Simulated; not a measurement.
# Li4Ga8Pd4, PBE: a self-consistent calculation at fixed positions

Program: an electronic-structure code (development build), plane waves with its own PAW datasets. The cell is disordered. It was generated, and needn't be a real material.

## Input

Lengths are in Å, energies in eV and positions fractional. Keys for the starting density, mixing and convergence are left out.

```yaml
crystal:
  lattice:
    - [6.950517, -0.316087, 0.354041]
    - [-0.510138, 6.135649, 0.364936]
    - [-0.420581, 0.551555, 5.595812]
  atoms:
    - { symbol: Li, position: [0.676134, 0.350786, 0.721551] }
    - { symbol: Li, position: [0.988269, 0.860097, 0.045331] }
    - { symbol: Li, position: [0.037357, 0.556057, 0.830294] }
    - { symbol: Li, position: [0.838098, 0.27273, 0.137016] }
    - { symbol: Ga, position: [0.308131, 0.705717, 0.092025] }
    - { symbol: Ga, position: [0.703398, 0.728581, 0.786448] }
    - { symbol: Ga, position: [0.504772, 0.413707, 0.326438] }
    - { symbol: Ga, position: [0.830665, 0.587337, 0.367103] }
    - { symbol: Ga, position: [0.367404, 0.462096, 0.815696] }
    - { symbol: Ga, position: [0.263595, 0.013939, 0.785588] }
    - { symbol: Ga, position: [0.970512, 0.180591, 0.743394] }
    - { symbol: Ga, position: [0.282358, 0.149238, 0.156435] }
    - { symbol: Pd, position: [0.133931, 0.401423, 0.381602] }
    - { symbol: Pd, position: [0.154601, 0.813175, 0.448924] }
    - { symbol: Pd, position: [0.642959, 0.891024, 0.147025] }
    - { symbol: Pd, position: [0.54463, 0.024412, 0.526082] }
kpoints:
  mp_grid: { grid: [3, 3, 3], shift: [0.5, 0.5, 0.5] }
magnetization:
  spin_polarized: false
scf:
  occupations: { method: fermi_dirac }
  lower_state_search: "off"
hamiltonian:
  pseudopotentials: { kind: paw }
  xc: pbe
basis:
  ecutwfc: 420
```

## Result

- Free energy: -58975.5203 eV per cell, -3685.9700 eV per atom (its zero depends on the PAW datasets)
- Energy extrapolated to zero smearing: -58975.4243 eV per cell
- Valence electrons: 188
- k-points at the start of the run: 14
- Spin: not polarised

Electrons near each atom are the smooth valence density's integral over a sphere (radii in Å: Li 1.40, Ga 1.40, Pd 1.40). The spheres may overlap, only waves up to 11 Å⁻¹ are summed, and the values aren't ionic charges.

| Atom | Electrons |
|---|---|
| Li 1 | 3.31 |
| Li 2 | 3.43 |
| Li 3 | 3.13 |
| Li 4 | 2.93 |
| Ga 5 | 12.48 |
| Ga 6 | 12.11 |
| Ga 7 | 12.30 |
| Ga 8 | 12.24 |
| Ga 9 | 12.15 |
| Ga 10 | 12.47 |
| Ga 11 | 12.16 |
| Ga 12 | 12.38 |
| Pd 13 | 17.54 |
| Pd 14 | 17.49 |
| Pd 15 | 17.41 |
| Pd 16 | 17.46 |

Long-wave Fourier components of the smooth valence density, as its integral over the cell times exp(-iG·r), in electrons:

| h k l | d, Å | Re | Im |
|---|---|---|---|
| 1 0 0 | 6.912 | -14.0 | -23.4 |
| 0 1 0 | 6.041 | 6.21 | 10.6 |
| 0 0 1 | 5.564 | -15.5 | -13.7 |
| 1 -1 0 | 4.850 | 2.55 | 5.14 |
| 0 1 1 | 4.464 | 12.0 | 17.9 |
| 1 0 -1 | 4.352 | -5.49 | -5.62 |
| 1 0 1 | 4.316 | -13.5 | 3.72 |
| 1 1 0 | 4.297 | -23.0 | -3.17 |
| 1 -1 -1 | 3.927 | 23.1 | 7.00 |
| 0 1 -1 | 3.801 | -0.76 | -4.86 |
| 1 1 1 | 3.595 | 19.9 | 4.13 |
| 2 0 0 | 3.456 | -17.6 | -17.1 |
| 1 -1 1 | 3.435 | 14.4 | 25.8 |
| 1 1 -1 | 3.235 | -6.51 | -19.4 |

This state isn't known to be the ground state.
